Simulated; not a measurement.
# O6Rb2Na4Si2, a composed functional: a self-consistent calculation at fixed positions

Program: an electronic-structure code (development build), plane waves with its own PAW datasets. The cell is a known structure type with other elements put in, at an estimated volume. It was generated, and needn't be a real material.

## Input

Lengths are in Å, energies in eV and positions fractional. Keys for the starting density, mixing and convergence are left out.

```yaml
crystal:
  lattice:
    - [6.306035, 0.0, 0.0]
    - [0.0, 5.840254, 0.0]
    - [0.0, 0.0, 5.705558]
  atoms:
    - { symbol: O, position: [0.25, 0.9589, 0.6551] }
    - { symbol: O, position: [0.25, 0.5411, 0.6551] }
    - { symbol: O, position: [0.75, 0.0411, 0.3449] }
    - { symbol: O, position: [0.75, 0.4589, 0.3449] }
    - { symbol: Rb, position: [0.75, 0.75, 0.887] }
    - { symbol: Rb, position: [0.25, 0.25, 0.113] }
    - { symbol: O, position: [0.25, 0.75, 0.034] }
    - { symbol: O, position: [0.75, 0.25, 0.966] }
    - { symbol: Na, position: [0.4818, 0.75, 0.3632] }
    - { symbol: Na, position: [0.0182, 0.75, 0.3632] }
    - { symbol: Na, position: [0.9818, 0.25, 0.6368] }
    - { symbol: Na, position: [0.5182, 0.25, 0.6368] }
    - { symbol: Si, position: [0.25, 0.75, 0.787] }
    - { symbol: Si, position: [0.75, 0.25, 0.213] }
kpoints:
  mp_grid: { grid: [3, 3, 3], shift: [0.0, 0.5, 0.5] }
magnetization:
  spin_polarized: false
scf:
  occupations: { method: fermi_dirac }
  lower_state_search: "off"
hamiltonian:
  pseudopotentials: { kind: paw }
  xc:
    exchange: { pbe: { weight: 1.0, kappa: 0.499, mu: 0.1024 } }
    correlation: pbesol
basis:
  ecutwfc: 420
```

## Result

- Free energy: -16880.0459 eV per cell, -1205.7176 eV per atom (its zero depends on the PAW datasets)
- Energy extrapolated to zero smearing: -16880.0030 eV per cell
- Valence electrons: 98
- k-points at the start of the run: 8
- Spin: not polarised

Electrons near each atom are the smooth valence density's integral over a sphere (radii in Å: O 0.95, Rb 1.40, Na 1.40, Si 1.40). The spheres may overlap, only waves up to 11 Å⁻¹ are summed, and the values aren't ionic charges.

| Atom | Electrons |
|---|---|
| O 1 | 5.92 |
| O 2 | 5.92 |
| O 3 | 5.92 |
| O 4 | 5.92 |
| Rb 5 | 7.50 |
| Rb 6 | 7.50 |
| O 7 | 5.94 |
| O 8 | 5.94 |
| Na 9 | 8.41 |
| Na 10 | 8.41 |
| Na 11 | 8.41 |
| Na 12 | 8.41 |
| Si 13 | 9.59 |
| Si 14 | 9.59 |

Long-wave Fourier components of the smooth valence density, as its integral over the cell times exp(-iG·r), in electrons:

| h k l | d, Å | Re | Im |
|---|---|---|---|
| 0 0 1 | 5.706 | -10.8 | 0.00 |
| 1 1 0 | 4.285 | 11.9 | 0.00 |
| 1 -1 0 | 4.285 | -11.9 | 0.00 |
| 1 0 1 | 4.231 | 9.06 | 0.00 |
| 1 0 -1 | 4.231 | -9.06 | 0.00 |
| 0 1 1 | 4.081 | 9.20 | 0.00 |
| 0 1 -1 | 4.081 | -9.20 | 0.00 |
| 1 1 1 | 3.426 | -1.98 | 0.00 |
| 1 1 -1 | 3.426 | -1.98 | 0.00 |
| 1 -1 1 | 3.426 | 1.98 | 0.00 |
| 1 -1 -1 | 3.426 | 1.98 | 0.00 |
| 2 0 0 | 3.153 | -12.8 | 0.00 |
| 0 2 0 | 2.920 | -29.5 | 0.00 |
| 0 0 2 | 2.853 | -2.61 | 0.00 |

This state isn't known to be the ground state.
